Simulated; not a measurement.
# La2AuO4, PBEsol: a self-consistent calculation at fixed positions

Program: an electronic-structure code (development build), plane waves with its own PAW datasets. The cell is a known structure type with other elements put in, at an estimated volume. It was generated, and needn't be a real material.

## Input

Lengths are in Å, energies in eV and positions fractional. Keys for the starting density, mixing and convergence are left out.

```yaml
crystal:
  lattice:
    - [0.0, 4.094053, 0.0]
    - [4.094053, 0.0, 0.0]
    - [2.047026, 2.047026, -6.37077]
  atoms:
    - { symbol: La, position: [0.351, 0.351, 0.298] }
    - { symbol: La, position: [0.649, 0.649, 0.702] }
    - { symbol: Au, position: [0.0, 0.0, 0.0] }
    - { symbol: O, position: [0.5, 0.0, 0.0] }
    - { symbol: O, position: [0.0, 0.5, 0.0] }
    - { symbol: O, position: [0.75, 0.25, 0.5] }
    - { symbol: O, position: [0.25, 0.75, 0.5] }
kpoints:
  mp_grid: { grid: [5, 5, 3], shift: [0.0, 0.0, 0.5] }
magnetization:
  spin_polarized: false
scf:
  occupations: { method: cold, width: 0.0149 }
  lower_state_search: "off"
hamiltonian:
  pseudopotentials: { kind: paw }
  xc: pbesol
basis:
  ecutwfc: 420
```

## Result

- Free energy: -27580.2336 eV per cell, -3940.0334 eV per atom (its zero depends on the PAW datasets)
- Energy extrapolated to zero smearing: -27580.2336 eV per cell
- Valence electrons: 65
- k-points at the start of the run: 24
- Spin: not polarised

Electrons near each atom are the smooth valence density's integral over a sphere (radii in Å: La 1.40, Au 1.40, O 0.95). The spheres may overlap, only waves up to 11 Å⁻¹ are summed, and the values aren't ionic charges.

| Atom | Electrons |
|---|---|
| La 1 | 8.24 |
| La 2 | 8.24 |
| Au 3 | 18.19 |
| O 4 | 5.66 |
| O 5 | 5.66 |
| O 6 | 5.65 |
| O 7 | 5.65 |

Long-wave Fourier components of the smooth valence density, as its integral over the cell times exp(-iG·r), in electrons:

| h k l | d, Å | Re | Im |
|---|---|---|---|
| 0 0 1 | 6.371 | 11.6 | 0.00 |
| 0 1 0 | 3.898 | 7.08 | 0.00 |
| 1 0 0 | 3.898 | 7.08 | 0.00 |
| 1 0 1 | 3.898 | 7.08 | 0.00 |
| 0 1 1 | 3.898 | 7.08 | 0.00 |
| 0 0 2 | 3.185 | 23.5 | 0.00 |
| 0 1 2 | 2.948 | 18.9 | 0.00 |
| 0 1 -1 | 2.948 | 18.9 | 0.00 |
| 1 0 2 | 2.948 | 18.9 | 0.00 |
| 1 0 -1 | 2.948 | 18.9 | 0.00 |
| 1 1 1 | 2.895 | 1.27 | 0.00 |
| 1 -1 0 | 2.895 | 1.27 | 0.00 |
| 1 1 0 | 2.636 | 8.57 | 0.00 |
| 1 1 2 | 2.636 | 8.57 | 0.00 |

This state isn't known to be the ground state.
